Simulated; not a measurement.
# Cs2NaVCl6, PBE: a self-consistent calculation at fixed positions

Program: an electronic-structure code (development build), plane waves with its own PAW datasets. The cell is disordered. It was generated, and needn't be a real material.

## Input

Lengths are in Å, energies in eV and positions fractional. Keys for the starting density, mixing and convergence are left out.

```yaml
crystal:
  lattice:
    - [6.90821, 0.43769, -0.572334]
    - [1.129103, 5.957364, 0.056184]
    - [-0.285612, 0.278813, 7.389251]
  atoms:
    - { symbol: Cs, position: [0.271956, 0.296958, 0.034523] }
    - { symbol: Cs, position: [0.960367, 0.860817, 0.506068] }
    - { symbol: Na, position: [0.579911, 0.697065, 0.183041] }
    - { symbol: V, position: [0.455335, 0.923345, 0.547264] }
    - { symbol: Cl, position: [0.78025, 0.406678, 0.571106] }
    - { symbol: Cl, position: [0.111828, 0.841579, 0.10468] }
    - { symbol: Cl, position: [0.312885, 0.796085, 0.855161] }
    - { symbol: Cl, position: [0.614418, 0.494922, 0.839728] }
    - { symbol: Cl, position: [0.840229, 0.739037, 0.918248] }
    - { symbol: Cl, position: [0.156386, 0.304423, 0.579495] }
kpoints:
  mp_grid: { grid: [3, 3, 3], shift: [0.5, 0.0, 0.5] }
magnetization:
  spin_polarized: false
scf:
  occupations: { method: fermi_dirac }
  lower_state_search: "off"
hamiltonian:
  pseudopotentials: { kind: paw }
  xc: pbe
basis:
  ecutwfc: 420
```

## Result

- Free energy: -22218.8119 eV per cell, -2221.8812 eV per atom (its zero depends on the PAW datasets)
- Energy extrapolated to zero smearing: -22218.5421 eV per cell
- Valence electrons: 82
- k-points at the start of the run: 14
- Spin: not polarised

Electrons near each atom are the smooth valence density's integral over a sphere (radii in Å: Cs 1.40, Na 1.40, V 1.40, Cl 1.28). The spheres may overlap, only waves up to 11 Å⁻¹ are summed, and the values aren't ionic charges.

| Atom | Electrons |
|---|---|
| Cs 1 | 6.71 |
| Cs 2 | 6.72 |
| Na 3 | 8.22 |
| V 4 | 11.50 |
| Cl 5 | 6.20 |
| Cl 6 | 6.23 |
| Cl 7 | 6.26 |
| Cl 8 | 6.24 |
| Cl 9 | 6.19 |
| Cl 10 | 6.18 |

Long-wave Fourier components of the smooth valence density, as the integral over the cell of the density times exp(-iG·r), in electrons:

| h k l | d, Å | Re | Im |
|---|---|---|---|
| 0 0 1 | 7.330 | -1.60 | 9.92 |
| 1 0 0 | 6.673 | -6.81 | -4.01 |
| 0 1 0 | 5.862 | 1.27 | 18.9 |
| 1 0 -1 | 5.295 | 0.00 | -2.79 |
| 1 1 0 | 5.088 | -5.95 | -16.6 |
| 0 1 1 | 4.745 | -5.36 | 4.66 |
| 1 0 1 | 4.639 | -1.01 | -3.84 |
| 0 1 -1 | 4.427 | -12.9 | 9.57 |
| 1 1 -1 | 4.259 | 3.79 | 6.21 |
| 1 1 1 | 4.105 | 9.45 | 5.68 |
| 1 -1 0 | 3.938 | 5.67 | -5.00 |
| 1 -1 -1 | 3.666 | 9.12 | 2.90 |
| 0 0 2 | 3.665 | 16.7 | -11.9 |
| 1 0 -2 | 3.408 | 9.90 | -6.13 |

This state isn't known to be the ground state.
